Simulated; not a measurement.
# Ga4Zr8, a composed functional: a self-consistent calculation at fixed positions

Program: an electronic-structure code (development build), plane waves with its own PAW datasets. The cell is disordered. It was generated, and needn't be a real material.

## Input

Lengths are in Å, energies in eV and positions fractional. Keys for the starting density, mixing and convergence are left out.

```yaml
crystal:
  lattice:
    - [5.96653, 1.095442, 0.207588]
    - [0.693359, 8.414392, 0.407658]
    - [-0.655105, -0.337004, 5.125902]
  atoms:
    - { symbol: Ga, position: [0.843525, 0.112483, 0.289371] }
    - { symbol: Ga, position: [0.438044, 0.540838, 0.57059] }
    - { symbol: Ga, position: [0.605863, 0.909805, 0.337689] }
    - { symbol: Ga, position: [0.745376, 0.064655, 0.706124] }
    - { symbol: Zr, position: [0.197805, 0.905453, 0.079853] }
    - { symbol: Zr, position: [0.943248, 0.411579, 0.548838] }
    - { symbol: Zr, position: [0.639373, 0.686917, 0.955261] }
    - { symbol: Zr, position: [0.983193, 0.754225, 0.634892] }
    - { symbol: Zr, position: [0.562926, 0.354651, 0.9988] }
    - { symbol: Zr, position: [0.13311, 0.585978, 0.151784] }
    - { symbol: Zr, position: [0.119086, 0.254328, 0.063119] }
    - { symbol: Zr, position: [0.246799, 0.063998, 0.589537] }
kpoints:
  mp_grid: { grid: [3, 3, 4], shift: [0.0, 0.0, 0.5] }
magnetization:
  spin_polarized: false
scf:
  occupations: { method: cold, width: 0.1138 }
  lower_state_search: "off"
hamiltonian:
  pseudopotentials: { kind: paw }
  xc: { exchange: { rpbe: 0.62, b88: 0.38 }, correlation: pbe }
basis:
  ecutwfc: 420
```

## Result

- Free energy: -48704.9589 eV per cell, -4058.7466 eV per atom (its zero depends on the PAW datasets)
- Energy extrapolated to zero smearing: -48704.9603 eV per cell
- Valence electrons: 148
- k-points at the start of the run: 18
- Spin: not polarised

Electrons near each atom are the smooth valence density's integral over a sphere (radii in Å: Ga 1.40, Zr 1.40). The spheres may overlap, only waves up to 11 Å⁻¹ are summed, and the values aren't ionic charges.

| Atom | Electrons |
|---|---|
| Ga 1 | 12.48 |
| Ga 2 | 12.14 |
| Ga 3 | 12.37 |
| Ga 4 | 12.23 |
| Zr 5 | 10.35 |
| Zr 6 | 10.05 |
| Zr 7 | 10.14 |
| Zr 8 | 10.25 |
| Zr 9 | 10.08 |
| Zr 10 | 10.31 |
| Zr 11 | 10.29 |
| Zr 12 | 10.20 |

Long-wave Fourier components of the smooth valence density, as its integral over the cell times exp(-iG·r), in electrons:

| h k l | d, Å | Re | Im |
|---|---|---|---|
| 0 1 0 | 8.158 | 8.77 | -0.02 |
| 1 0 0 | 5.829 | 6.86 | 6.84 |
| 1 1 0 | 5.464 | 8.06 | 2.66 |
| 0 0 1 | 5.151 | -4.62 | -3.19 |
| 0 1 -1 | 4.357 | -4.72 | 5.31 |
| 0 1 1 | 4.354 | -8.02 | -8.32 |
| 1 -1 0 | 4.248 | 0.97 | 17.8 |
| 0 2 0 | 4.079 | 14.7 | -9.06 |
| 1 0 -1 | 4.064 | 1.72 | -3.23 |
| 1 1 -1 | 3.935 | 5.55 | -9.10 |
| 1 2 0 | 3.846 | -8.71 | -8.94 |
| 1 0 1 | 3.684 | -4.92 | -10.8 |
| 1 1 1 | 3.586 | -0.44 | -2.39 |
| 1 -1 -1 | 3.399 | -8.01 | -20.6 |

This state isn't known to be the ground state.
